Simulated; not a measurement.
# Cl8Nb4S8, r2SCAN: a self-consistent calculation at fixed positions

Program: an electronic-structure code (development build), plane waves with its own PAW datasets. The cell is disordered. It was generated, and needn't be a real material.

## Input

Lengths are in Å, energies in eV and positions fractional. Keys for the starting density, mixing and convergence are left out.

```yaml
crystal:
  lattice:
    - [8.721562, -1.283486, -0.257616]
    - [-0.122237, 7.163674, 0.295545]
    - [1.286633, -1.835497, 7.598268]
  atoms:
    - { symbol: Cl, position: [0.569681, 0.978524, 0.939303] }
    - { symbol: Cl, position: [0.715507, 0.663737, 0.788966] }
    - { symbol: Cl, position: [0.888453, 0.104891, 0.371638] }
    - { symbol: Cl, position: [0.807663, 0.900703, 0.071624] }
    - { symbol: Cl, position: [0.81918, 0.001302, 0.685306] }
    - { symbol: Cl, position: [0.994941, 0.181172, 0.930418] }
    - { symbol: Cl, position: [0.89392, 0.68775, 0.416101] }
    - { symbol: Cl, position: [0.408459, 0.651947, 0.796642] }
    - { symbol: Nb, position: [0.049338, 0.618988, 0.908343] }
    - { symbol: Nb, position: [0.347437, 0.285557, 0.970824] }
    - { symbol: Nb, position: [0.227014, 0.807362, 0.524162] }
    - { symbol: Nb, position: [0.261339, 0.311033, 0.501114] }
    - { symbol: S, position: [0.056363, 0.405246, 0.235819] }
    - { symbol: S, position: [0.255209, 0.920802, 0.153217] }
    - { symbol: S, position: [0.529566, 0.949442, 0.280593] }
    - { symbol: S, position: [0.531678, 0.067653, 0.633539] }
    - { symbol: S, position: [0.584735, 0.701682, 0.491494] }
    - { symbol: S, position: [0.702436, 0.377859, 0.510023] }
    - { symbol: S, position: [0.603577, 0.590703, 0.140576] }
    - { symbol: S, position: [0.739041, 0.329819, 0.886811] }
kpoints:
  mp_grid: { grid: [2, 3, 3], shift: [0.0, 0.5, 0.5] }
magnetization:
  spin_polarized: false
scf:
  occupations: { method: gaussian, width: 0.2959 }
  lower_state_search: "off"
hamiltonian:
  pseudopotentials: { kind: paw }
  xc: r2scan
basis:
  ecutwfc: 500
```

## Result

- Free energy: -34146.4089 eV per cell, -1707.3204 eV per atom (its zero depends on the PAW datasets)
- Energy extrapolated to zero smearing: -34145.9346 eV per cell
- Valence electrons: 156
- k-points at the start of the run: 10
- Spin: not polarised

Electrons near each atom are the smooth valence density's integral over a sphere (radii in Å: Cl 1.28, Nb 1.40, S 1.32). The spheres may overlap, only waves up to 11 Å⁻¹ are summed, and the values aren't ionic charges.

| Atom | Electrons |
|---|---|
| Cl 1 | 6.15 |
| Cl 2 | 6.11 |
| Cl 3 | 6.05 |
| Cl 4 | 6.13 |
| Cl 5 | 6.13 |
| Cl 6 | 6.09 |
| Cl 7 | 6.09 |
| Cl 8 | 6.12 |
| Nb 9 | 10.63 |
| Nb 10 | 10.62 |
| Nb 11 | 10.65 |
| Nb 12 | 10.66 |
| S 13 | 4.91 |
| S 14 | 4.97 |
| S 15 | 4.90 |
| S 16 | 4.95 |
| S 17 | 4.92 |
| S 18 | 4.85 |
| S 19 | 4.90 |
| S 20 | 4.91 |

Long-wave Fourier components of the smooth valence density, as the integral over the cell of the density times exp(-iG·r), in electrons:

| h k l | d, Å | Re | Im |
|---|---|---|---|
| 1 0 0 | 8.616 | -2.47 | 0.65 |
| 0 0 1 | 7.695 | 2.15 | 11.0 |
| 0 1 0 | 6.969 | 2.60 | 6.46 |
| 1 0 1 | 6.182 | -1.63 | -0.99 |
| 1 -1 0 | 5.817 | 2.20 | 7.79 |
| 0 1 -1 | 5.674 | -1.11 | -0.12 |
| 1 0 -1 | 5.380 | 3.99 | 9.42 |
| 1 -1 1 | 5.284 | 1.36 | -0.75 |
| 1 1 0 | 5.091 | -12.4 | 6.67 |
| 0 1 1 | 4.773 | -4.53 | -9.60 |
| 1 1 -1 | 4.334 | -1.71 | 1.50 |
| 2 0 0 | 4.308 | -10.4 | 2.56 |
| 1 -1 -1 | 4.187 | 1.80 | 4.11 |
| 1 1 1 | 4.163 | -16.2 | 9.75 |

This state isn't known to be the ground state.
